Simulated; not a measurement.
# TbH2Ni2Tm4As4, r2SCAN: a self-consistent calculation at fixed positions

Program: an electronic-structure code (development build), plane waves with its own PAW datasets. The cell is a stack of two films. It was generated, and needn't be a real material.

## Input

Lengths are in Å, energies in eV and positions fractional. Keys for the starting density, mixing and convergence are left out.

```yaml
crystal:
  lattice:
    - [3.926806, -0.002503, 0.005371]
    - [-1.96557, 3.38508, 0.013062]
    - [0.025332, 0.085763, 18.446184]
  atoms:
    - { symbol: Tb, position: [0.083184, 0.163873, 0.070887] }
    - { symbol: H, position: [0.714396, 0.491513, 0.103344] }
    - { symbol: H, position: [0.412156, 0.802947, 0.039619] }
    - { symbol: Ni, position: [0.910253, 0.052756, 0.93801] }
    - { symbol: Ni, position: [0.808412, 0.970494, 0.527795] }
    - { symbol: Tm, position: [0.179462, 0.71214, 0.421201] }
    - { symbol: Tm, position: [0.558349, 0.370537, 0.833855] }
    - { symbol: Tm, position: [0.179937, 0.752623, 0.636298] }
    - { symbol: Tm, position: [0.482476, 0.429261, 0.227107] }
    - { symbol: As, position: [0.816771, 0.022335, 0.736343] }
    - { symbol: As, position: [0.876736, 0.075935, 0.325732] }
    - { symbol: As, position: [0.166032, 0.716546, 0.937241] }
    - { symbol: As, position: [0.476985, 0.337913, 0.539153] }
kpoints:
  mp_grid: { grid: [5, 5, 1], shift: [0.5, 0.5, 0.0] }
magnetization:
  spin_polarized: false
scf:
  occupations: { method: fermi_dirac }
  lower_state_search: standard
hamiltonian:
  pseudopotentials: { kind: paw }
  xc: r2scan
basis:
  ecutwfc: 500
```

## Result

- Free energy: -92830.5266 eV per cell, -7140.8097 eV per atom (its zero depends on the PAW datasets)
- Energy extrapolated to zero smearing: -92829.8381 eV per cell
- Valence electrons: 209
- k-points at the start of the run: 13
- Spin: not polarised

Electrons near each atom are the smooth valence density's integral over a sphere (radii in Å: Tb 1.40, H 0.66, Ni 1.38, Tm 1.40, As 1.40). The spheres may overlap, only waves up to 11 Å⁻¹ are summed, and the values aren't ionic charges.

| Atom | Electrons |
|---|---|
| Tb 1 | 16.88 |
| H 2 | 0.67 |
| H 3 | 0.65 |
| Ni 4 | 18.30 |
| Ni 5 | 18.09 |
| Tm 6 | 20.83 |
| Tm 7 | 20.89 |
| Tm 8 | 20.90 |
| Tm 9 | 20.85 |
| As 10 | 14.22 |
| As 11 | 14.25 |
| As 12 | 14.71 |
| As 13 | 14.65 |

Long-wave Fourier components of the smooth valence density, as its integral over the cell times exp(-iG·r), in electrons:

| h k l | d, Å | Re | Im |
|---|---|---|---|
| 0 0 1 | 18.445 | -11.4 | 15.4 |
| 0 0 2 | 9.223 | 18.4 | 13.1 |
| 0 0 3 | 6.149 | -5.33 | 26.2 |
| 0 0 4 | 4.611 | 3.90 | 0.97 |
| 0 0 5 | 3.689 | -3.79 | -1.17 |
| 1 -1 0 | 3.398 | 21.1 | 6.59 |
| 1 0 0 | 3.394 | 16.4 | -4.27 |
| 0 1 0 | 3.384 | 16.0 | -3.60 |
| 1 -1 -1 | 3.344 | 12.1 | 18.1 |
| 1 0 1 | 3.343 | -4.07 | 6.07 |
| 1 -1 1 | 3.341 | 31.9 | -13.7 |
| 1 0 -1 | 3.334 | 14.9 | -0.01 |
| 0 1 1 | 3.334 | -11.9 | -15.0 |
| 0 1 -1 | 3.323 | 6.84 | -39.4 |

This state isn't known to be the ground state.
